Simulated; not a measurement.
# Ca2H2Br2, a composed functional: a self-consistent calculation at fixed positions

Program: an electronic-structure code (development build), plane waves with its own PAW datasets. The cell is a slab in vacuum. It was generated, and needn't be a real material.

## Input

Lengths are in Å, energies in eV and positions fractional. Keys for the starting density, mixing and convergence are left out.

```yaml
crystal:
  lattice:
    - [3.822768, 0.0, 0.0]
    - [0.11193, 7.8427, 0.0]
    - [0.0, 0.0, 19.04328191]
  atoms:
    - { symbol: Ca, position: [0.506988, 0.131907, 0.53577866] }
    - { symbol: Ca, position: [0.005454, 0.842428, 0.44815159] }
    - { symbol: H, position: [0.951879, 0.021626, 0.53693259] }
    - { symbol: H, position: [0.543122, 0.014777, 0.44635163] }
    - { symbol: Br, position: [0.490074, 0.664665, 0.55364837] }
    - { symbol: Br, position: [0.975469, 0.321303, 0.45366691] }
kpoints:
  mp_grid: { grid: [5, 3, 1], shift: [0.5, 0.0, 0.0] }
magnetization:
  spin_polarized: false
scf:
  occupations: { method: fermi_dirac }
  lower_state_search: "off"
hamiltonian:
  pseudopotentials: { kind: paw }
  xc: { exchange: pbe, correlation: pbe }
efield:
  axis: 3
  dipole_correction: true
basis:
  ecutwfc: 420
```

## Result

- Free energy: -9236.9002 eV per cell, -1539.4834 eV per atom (its zero depends on the PAW datasets)
- Energy extrapolated to zero smearing: -9236.9002 eV per cell
- Valence electrons: 36
- k-points at the start of the run: 8
- Spin: not polarised

Electrons near each atom are the smooth valence density's integral over a sphere (radii in Å: Ca 1.40, H 0.66, Br 1.40). The spheres may overlap, only waves up to 11 Å⁻¹ are summed, and the values aren't ionic charges.

| Atom | Electrons |
|---|---|
| Ca 1 | 8.58 |
| Ca 2 | 8.37 |
| H 3 | 0.71 |
| H 4 | 0.68 |
| Br 5 | 6.03 |
| Br 6 | 6.09 |

Long-wave Fourier components of the smooth valence density, as the integral over the cell of the density times exp(-iG·r), in electrons:

| h k l | d, Å | Re | Im |
|---|---|---|---|
| 0 0 1 | 19.043 | -33.9 | -0.71 |
| 0 0 2 | 9.522 | 27.9 | 1.24 |
| 0 1 0 | 7.843 | 6.80 | 0.31 |
| 0 1 1 | 7.252 | -6.56 | -0.66 |
| 0 1 -1 | 7.252 | -6.62 | 0.56 |
| 0 0 3 | 6.348 | -19.7 | -1.45 |
| 0 1 2 | 6.054 | 5.60 | 0.34 |
| 0 1 -2 | 6.054 | 6.33 | -1.63 |
| 0 1 3 | 4.934 | -3.79 | 0.57 |
| 0 1 -3 | 4.934 | -6.06 | 2.55 |
| 0 0 4 | 4.761 | 10.9 | 1.26 |
| 0 1 4 | 4.070 | 1.32 | -1.83 |
| 0 1 -4 | 4.070 | 5.71 | -3.04 |
| 0 2 0 | 3.921 | -5.96 | -1.32 |

This state isn't known to be the ground state.
